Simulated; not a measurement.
# Ti2Te2, r2SCAN: a self-consistent calculation at fixed positions

Program: an electronic-structure code (development build), plane waves with its own PAW datasets. The cell is a known structure type with other elements put in, at an estimated volume. It was generated, and needn't be a real material.

## Input

Lengths are in Å, energies in eV and positions fractional. Keys for the starting density, mixing and convergence are left out.

```yaml
crystal:
  lattice:
    - [6.03428303, 3.01714152, 3.01714152]
    - [3.01714152, 6.03428303, 3.01714152]
    - [3.01714152, 3.01714152, 6.03428303]
  atoms:
    - { symbol: Ti, position: [0.0, 0.0, 0.0], spin: 2.0 }
    - { symbol: Ti, position: [0.5, 0.5, 0.5], spin: -2.0 }
    - { symbol: Te, position: [0.25, 0.25, 0.25] }
    - { symbol: Te, position: [0.75, 0.75, 0.75] }
kpoints:
  mp_grid: { grid: [5, 5, 5], shift: [0.0, 0.0, 0.0] }
magnetization:
  spin_polarized: true
scf:
  occupations: { method: fermi_dirac, width: 0.0212 }
hamiltonian:
  pseudopotentials: { kind: paw }
  xc: r2scan
basis:
  ecutwfc: 500
```

## Result

- Free energy: -19000.7193 eV per cell, -4750.1798 eV per atom (its zero depends on the PAW datasets)
- Energy extrapolated to zero smearing: -19000.7193 eV per cell
- Valence electrons: 56
- k-points at the start of the run: 63 (the crystal's symmetry wasn't imposed)
- Spin: collinear
- Total spin moment of the cell: about 0.0 μB

Electrons near each atom are the smooth valence density's integral over a sphere (radii in Å: Ti 1.40, Te 1.40). The spheres may overlap, only waves up to 11 Å⁻¹ are summed, and the values aren't ionic charges. The spin moments are the program's own, from other spheres that don't overlap.

| Atom | Electrons | Spin moment, μB |
|---|---|---|
| Ti 1 | 10.53 | 1.68 |
| Ti 2 | 10.53 | -1.68 |
| Te 3 | 14.23 | 0.00 |
| Te 4 | 14.23 | 0.00 |

Long-wave Fourier components of the smooth valence density, as its integral over the cell times exp(-iG·r), in electrons:

| h k l | d, Å | Re | Im |
|---|---|---|---|
| 2 2 2 | 3.484 | -5.10 | 0.00 |
| 0 1 1 | 3.484 | -5.05 | 0.00 |
| 1 0 1 | 3.484 | -5.11 | 0.00 |
| 1 1 0 | 3.484 | -5.11 | 0.00 |
| 1 1 2 | 3.017 | 33.5 | 0.00 |
| 1 2 1 | 3.017 | 33.5 | 0.00 |
| 2 1 1 | 3.017 | 33.4 | 0.00 |
| 3 3 2 | 2.133 | 23.5 | 0.00 |
| 2 3 3 | 2.133 | 23.8 | 0.00 |
| 3 2 3 | 2.133 | 23.5 | 0.00 |
| 0 1 -1 | 2.133 | 23.5 | 0.00 |
| 1 0 -1 | 2.133 | 23.8 | 0.00 |
| 1 -1 0 | 2.133 | 23.8 | 0.00 |
| 3 4 3 | 1.819 | -1.59 | 0.00 |

This state isn't known to be the ground state.
